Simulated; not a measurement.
# Tl2Se4Mg2, PBE: a self-consistent calculation at fixed positions

Program: an electronic-structure code (development build), plane waves with its own PAW datasets. The cell is a known structure type with other elements put in, at an estimated volume. It was generated, and needn't be a real material.

## Input

Lengths are in Å, energies in eV and positions fractional. Keys for the starting density, mixing and convergence are left out.

```yaml
crystal:
  lattice:
    - [0.0, 0.0, 6.299631]
    - [4.049193, -4.049193, 3.149815]
    - [4.049193, 4.049193, -3.149815]
  atoms:
    - { symbol: Tl, position: [0.25, 0.0, 0.0] }
    - { symbol: Tl, position: [0.75, 0.0, 0.0] }
    - { symbol: Se, position: [0.6667, 0.5, 0.8334] }
    - { symbol: Se, position: [0.1667, 0.1666, 0.5] }
    - { symbol: Se, position: [0.3333, 0.5, 0.1666] }
    - { symbol: Se, position: [0.8333, 0.8334, 0.5] }
    - { symbol: Mg, position: [0.75, 0.5, 0.5] }
    - { symbol: Mg, position: [0.25, 0.5, 0.5] }
kpoints:
  mp_grid: { grid: [4, 3, 3], shift: [0.0, 0.5, 0.5] }
magnetization:
  spin_polarized: false
scf:
  occupations: { method: fermi_dirac }
  lower_state_search: "off"
hamiltonian:
  pseudopotentials: { kind: paw }
  xc: pbe
basis:
  ecutwfc: 420
```

## Result

- Free energy: -48615.9525 eV per cell, -6076.9941 eV per atom (its zero depends on the PAW datasets)
- Energy extrapolated to zero smearing: -48615.8121 eV per cell
- Valence electrons: 110
- k-points at the start of the run: 14
- Spin: not polarised

Electrons near each atom are the smooth valence density's integral over a sphere (radii in Å: Tl 1.40, Se 1.40, Mg 1.40). The spheres may overlap, only waves up to 11 Å⁻¹ are summed, and the values aren't ionic charges.

| Atom | Electrons |
|---|---|
| Tl 1 | 11.10 |
| Tl 2 | 11.10 |
| Se 3 | 14.99 |
| Se 4 | 14.99 |
| Se 5 | 14.99 |
| Se 6 | 14.99 |
| Mg 7 | 9.28 |
| Mg 8 | 9.28 |

Long-wave Fourier components of the smooth valence density, as its integral over the cell times exp(-iG·r), in electrons:

| h k l | d, Å | Re | Im |
|---|---|---|---|
| 0 0 1 | 5.726 | -10.6 | 0.00 |
| 0 1 0 | 5.726 | -10.6 | 0.00 |
| 0 1 -1 | 4.049 | 8.09 | 0.00 |
| 0 1 1 | 4.049 | 8.09 | 0.00 |
| 2 1 -1 | 3.150 | 16.0 | 0.00 |
| 1 1 -2 | 3.140 | -33.7 | 0.00 |
| 1 2 -1 | 3.140 | 33.7 | 0.00 |
| 1 0 1 | 3.140 | -33.7 | 0.00 |
| 1 0 -2 | 3.140 | 33.7 | 0.00 |
| 1 1 1 | 3.140 | 33.7 | 0.00 |
| 1 2 0 | 3.140 | -33.7 | 0.00 |
| 1 -1 0 | 3.140 | 33.7 | 0.00 |
| 1 -1 -1 | 3.140 | -33.7 | 0.00 |
| 0 0 2 | 2.863 | 37.6 | 0.00 |

This state isn't known to be the ground state.
